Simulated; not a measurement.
# MnRbCl3, r2SCAN: a self-consistent calculation at fixed positions

Program: an electronic-structure code (development build), plane waves with its own PAW datasets. The cell is a known structure type with other elements put in, at an estimated volume. It was generated, and needn't be a real material.

## Input

Lengths are in Å, energies in eV and positions fractional. Keys for the starting density, mixing and convergence are left out.

```yaml
crystal:
  lattice:
    - [5.38078988, 0.0, 0.0]
    - [0.0, 5.38078988, 0.0]
    - [0.0, 0.0, 5.38078988]
  atoms:
    - { symbol: Mn, position: [0.5, 0.5, 0.5] }
    - { symbol: Rb, position: [0.0, 0.0, 0.0] }
    - { symbol: Cl, position: [0.5, 0.5, 0.0] }
    - { symbol: Cl, position: [0.0, 0.5, 0.5] }
    - { symbol: Cl, position: [0.5, 0.0, 0.5] }
kpoints:
  mp_grid: { grid: [4, 4, 4], shift: [0.0, 0.0, 0.0] }
magnetization:
  spin_polarized: false
scf:
  occupations: { method: gaussian, width: 0.0195 }
  lower_state_search: "off"
hamiltonian:
  pseudopotentials: { kind: paw }
  xc: r2scan
basis:
  ecutwfc: 500
```

## Result

- Free energy: -10436.8659 eV per cell, -2087.3732 eV per atom (its zero depends on the PAW datasets)
- Energy extrapolated to zero smearing: -10436.8622 eV per cell
- Valence electrons: 45
- k-points at the start of the run: 10
- Spin: not polarised

Electrons near each atom are the smooth valence density's integral over a sphere (radii in Å: Mn 1.40, Rb 1.40, Cl 1.28). The spheres may overlap, only waves up to 11 Å⁻¹ are summed, and the values aren't ionic charges.

| Atom | Electrons |
|---|---|
| Mn 1 | 13.64 |
| Rb 2 | 7.42 |
| Cl 3 | 6.17 |
| Cl 4 | 6.17 |
| Cl 5 | 6.17 |

Long-wave Fourier components of the smooth valence density, as the integral over the cell of the density times exp(-iG·r), in electrons:

| h k l | d, Å | Re | Im |
|---|---|---|---|
| 0 0 1 | 5.381 | -11.9 | 0.00 |
| 0 1 0 | 5.381 | -11.9 | 0.00 |
| 1 0 0 | 5.381 | -11.9 | 0.00 |
| 0 1 1 | 3.805 | 12.2 | 0.00 |
| 0 1 -1 | 3.805 | 12.2 | 0.00 |
| 1 0 1 | 3.805 | 12.2 | 0.00 |
| 1 0 -1 | 3.805 | 12.2 | 0.00 |
| 1 1 0 | 3.805 | 12.2 | 0.00 |
| 1 -1 0 | 3.805 | 12.2 | 0.00 |
| 1 1 1 | 3.107 | 4.91 | 0.00 |
| 1 1 -1 | 3.107 | 4.91 | 0.00 |
| 1 -1 1 | 3.107 | 4.91 | 0.00 |
| 1 -1 -1 | 3.107 | 4.91 | 0.00 |
| 0 0 2 | 2.690 | 22.0 | 0.00 |

This state isn't known to be the ground state. Spin polarisation was switched off, and a magnetic state may lie much lower.
